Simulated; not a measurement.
# Re2W6H4, r2SCAN: a self-consistent calculation at fixed positions

Program: an electronic-structure code (development build), plane waves with its own PAW datasets. The cell is a known structure type with other elements put in, then strained and with its atoms displaced. It was generated, and needn't be a real material.

## Input

Lengths are in Å, energies in eV and positions fractional. Keys for the starting density, mixing and convergence are left out.

```yaml
crystal:
  lattice:
    - [3.883597, 4.982257, 0.004197]
    - [3.89435, -4.990636, 0.015516]
    - [-0.011592, 0.005186, -4.60076]
  atoms:
    - { symbol: Re, position: [0.697904, 0.309653, 0.724369] }
    - { symbol: Re, position: [0.339105, 0.699393, 0.228908] }
    - { symbol: W, position: [0.11669, 0.870174, 0.725029] }
    - { symbol: W, position: [0.869136, 0.117662, 0.293296] }
    - { symbol: W, position: [0.624498, 0.822388, 0.751018] }
    - { symbol: W, position: [0.40738, 0.18181, 0.222904] }
    - { symbol: W, position: [0.846805, 0.59369, 0.249432] }
    - { symbol: W, position: [0.209393, 0.425633, 0.720966] }
    - { symbol: H, position: [0.130047, 0.159677, 0.980964] }
    - { symbol: H, position: [0.903777, 0.906961, 0.511773] }
    - { symbol: H, position: [0.873263, 0.855567, 0.013766] }
    - { symbol: H, position: [0.147578, 0.170152, 0.538721] }
kpoints:
  mp_grid: { grid: [3, 3, 4], shift: [0.5, 0.5, 0.0] }
magnetization:
  spin_polarized: false
scf:
  occupations: { method: fermi_dirac, width: 0.0121 }
  lower_state_search: "off"
hamiltonian:
  pseudopotentials: { kind: paw }
  xc: r2scan
basis:
  ecutwfc: 500
```

## Result

- Free energy: -84196.5708 eV per cell, -7016.3809 eV per atom (its zero depends on the PAW datasets)
- Energy extrapolated to zero smearing: -84196.5674 eV per cell
- Valence electrons: 118
- k-points at the start of the run: 19
- Spin: not polarised

Electrons near each atom are the smooth valence density's integral over a sphere (radii in Å: Re 1.40, W 1.40, H 0.66). The spheres may overlap, only waves up to 11 Å⁻¹ are summed, and the values aren't ionic charges.

| Atom | Electrons |
|---|---|
| Re 1 | 13.31 |
| Re 2 | 13.28 |
| W 3 | 12.20 |
| W 4 | 12.26 |
| W 5 | 12.08 |
| W 6 | 11.99 |
| W 7 | 12.03 |
| W 8 | 12.13 |
| H 9 | 0.68 |
| H 10 | 0.84 |
| H 11 | 0.73 |
| H 12 | 0.75 |

Long-wave Fourier components of the smooth valence density, as its integral over the cell times exp(-iG·r), in electrons:

| h k l | d, Å | Re | Im |
|---|---|---|---|
| 0 1 0 | 6.139 | -0.06 | 1.68 |
| 1 0 0 | 6.127 | -0.24 | 1.92 |
| 1 -1 0 | 4.986 | -5.90 | 1.01 |
| 0 0 1 | 4.601 | -4.82 | 0.48 |
| 1 1 0 | 3.889 | 7.10 | 4.20 |
| 0 1 -1 | 3.691 | 0.00 | 3.81 |
| 1 0 -1 | 3.683 | -4.15 | -3.62 |
| 1 0 1 | 3.674 | -5.12 | -1.48 |
| 0 1 1 | 3.672 | -1.26 | 2.13 |
| 1 -1 1 | 3.385 | -2.86 | 0.63 |
| 1 -1 -1 | 3.377 | 3.28 | -4.51 |
| 0 2 0 | 3.070 | -15.3 | 0.23 |
| 2 0 0 | 3.063 | -16.2 | 5.20 |
| 1 -2 0 | 3.059 | 11.9 | -0.91 |

This state isn't known to be the ground state.
